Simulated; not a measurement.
# DyRuGa3, PBE: a self-consistent calculation at fixed positions

Program: an electronic-structure code (development build), plane waves with its own PAW datasets. The cell is a known structure type with other elements put in, then strained and with its atoms displaced. It was generated, and needn't be a real material.

## Input

Lengths are in Å, energies in eV and positions fractional. Keys for the starting density, mixing and convergence are left out.

```yaml
crystal:
  lattice:
    - [-0.072944, 4.073278, -0.006471]
    - [4.289236, -0.072944, -0.099857]
    - [2.233466, 2.008288, -5.289768]
  atoms:
    - { symbol: Dy, position: [0.140857, 0.15482, 0.702557] }
    - { symbol: Ru, position: [0.507076, 0.528021, 0.973117] }
    - { symbol: Ga, position: [0.857539, 0.367856, 0.254322] }
    - { symbol: Ga, position: [0.393965, 0.86709, 0.226141] }
    - { symbol: Ga, position: [0.74759, 0.745119, 0.496728] }
kpoints:
  mp_grid: { grid: [5, 5, 4], shift: [0.5, 0.5, 0.5] }
magnetization:
  spin_polarized: false
scf:
  occupations: { method: fermi_dirac }
  lower_state_search: "off"
hamiltonian:
  pseudopotentials: { kind: paw }
  xc: pbe
basis:
  ecutwfc: 420
```

## Result

- Free energy: -27831.2268 eV per cell, -5566.2454 eV per atom (its zero depends on the PAW datasets)
- Energy extrapolated to zero smearing: -27830.8284 eV per cell
- Valence electrons: 75
- k-points at the start of the run: 50
- Spin: not polarised

Electrons near each atom are the smooth valence density's integral over a sphere (radii in Å: Dy 1.40, Ru 1.40, Ga 1.40). The spheres may overlap, only waves up to 11 Å⁻¹ are summed, and the values aren't ionic charges.

| Atom | Electrons |
|---|---|
| Dy 1 | 17.89 |
| Ru 2 | 15.27 |
| Ga 3 | 12.34 |
| Ga 4 | 12.33 |
| Ga 5 | 12.46 |

Long-wave Fourier components of the smooth valence density, as its integral over the cell times exp(-iG·r), in electrons:

| h k l | d, Å | Re | Im |
|---|---|---|---|
| 0 0 1 | 5.232 | -1.57 | -4.45 |
| 0 1 1 | 4.032 | -0.93 | 2.92 |
| 0 1 0 | 3.900 | -3.68 | 0.15 |
| 1 0 1 | 3.800 | -2.75 | 0.95 |
| 1 0 0 | 3.789 | -4.16 | 1.05 |
| 1 -1 0 | 3.004 | 13.2 | 3.19 |
| 1 1 1 | 2.901 | 12.8 | -1.63 |
| 0 1 2 | 2.770 | -18.1 | 9.87 |
| 1 0 2 | 2.655 | -20.6 | 9.96 |
| 0 1 -1 | 2.644 | -17.9 | -7.94 |
| 1 0 -1 | 2.643 | -21.5 | -13.2 |
| 1 -1 -1 | 2.640 | -4.25 | -27.6 |
| 0 0 2 | 2.616 | -9.46 | -5.33 |
| 1 1 2 | 2.576 | -6.25 | 27.2 |

This state isn't known to be the ground state.
